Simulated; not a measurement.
# Ge8Mo4, r2SCAN: a self-consistent calculation at fixed positions

Program: an electronic-structure code (development build), plane waves with its own PAW datasets. The cell is strained, with displaced atoms. It was generated, and needn't be a real material.

## Input

Lengths are in Å, energies in eV and positions fractional. Keys for the starting density, mixing and convergence are left out.

```yaml
crystal:
  lattice:
    - [6.243696, -0.007609, 0.006882]
    - [-0.00414, 3.405574, -0.010909]
    - [0.009312, -0.027129, 8.429433]
  atoms:
    - { symbol: Ge, position: [0.874921, 0.239404, 0.027409] }
    - { symbol: Ge, position: [0.633218, 0.752354, 0.540862] }
    - { symbol: Ge, position: [0.359283, 0.249117, 0.470011] }
    - { symbol: Ge, position: [0.140971, 0.750602, 0.964129] }
    - { symbol: Mo, position: [0.243588, 0.264532, 0.169241] }
    - { symbol: Mo, position: [0.243478, 0.770931, 0.671002] }
    - { symbol: Mo, position: [0.743608, 0.282915, 0.335194] }
    - { symbol: Mo, position: [0.738922, 0.752434, 0.825561] }
    - { symbol: Ge, position: [0.940437, 0.23432, 0.63867] }
    - { symbol: Ge, position: [0.57452, 0.736872, 0.13376] }
    - { symbol: Ge, position: [0.447739, 0.233281, 0.872468] }
    - { symbol: Ge, position: [0.066882, 0.783754, 0.371556] }
kpoints:
  mp_grid: { grid: [3, 5, 2], shift: [0.0, 0.0, 0.5] }
magnetization:
  spin_polarized: false
scf:
  occupations: { method: fermi_dirac, width: 0.0343 }
  lower_state_search: "off"
hamiltonian:
  pseudopotentials: { kind: paw }
  xc: r2scan
basis:
  ecutwfc: 500
```

## Result

- Free energy: -54294.3661 eV per cell, -4524.5305 eV per atom (its zero depends on the PAW datasets)
- Energy extrapolated to zero smearing: -54294.3637 eV per cell
- Valence electrons: 168
- k-points at the start of the run: 15
- Spin: not polarised

Electrons near each atom are the smooth valence density's integral over a sphere (radii in Å: Ge 1.40, Mo 1.40). The spheres may overlap, only waves up to 11 Å⁻¹ are summed, and the values aren't ionic charges.

| Atom | Electrons |
|---|---|
| Ge 1 | 13.51 |
| Ge 2 | 13.58 |
| Ge 3 | 13.57 |
| Ge 4 | 13.56 |
| Mo 5 | 12.94 |
| Mo 6 | 13.01 |
| Mo 7 | 12.92 |
| Mo 8 | 13.05 |
| Ge 9 | 13.30 |
| Ge 10 | 13.24 |
| Ge 11 | 13.31 |
| Ge 12 | 13.28 |

Long-wave Fourier components of the smooth valence density, as its integral over the cell times exp(-iG·r), in electrons:

| h k l | d, Å | Re | Im |
|---|---|---|---|
| 0 0 1 | 8.429 | -0.07 | 2.23 |
| 1 0 0 | 6.244 | 0.16 | -0.16 |
| 1 0 1 | 5.022 | 0.24 | 0.35 |
| 1 0 -1 | 5.012 | 1.83 | 0.79 |
| 0 0 2 | 4.215 | 15.5 | -0.04 |
| 1 0 2 | 3.497 | -1.17 | -2.59 |
| 1 0 -2 | 3.490 | 1.26 | -1.11 |
| 0 1 0 | 3.405 | 3.06 | 0.05 |
| 0 1 -1 | 3.165 | 6.23 | -4.27 |
| 0 1 1 | 3.151 | -8.88 | 3.14 |
| 2 0 0 | 3.122 | -9.54 | -5.64 |
| 1 -1 0 | 2.993 | 3.54 | -1.38 |
| 1 1 0 | 2.987 | 2.31 | -3.58 |
| 2 0 1 | 2.930 | -10.3 | 1.14 |

This state isn't known to be the ground state.
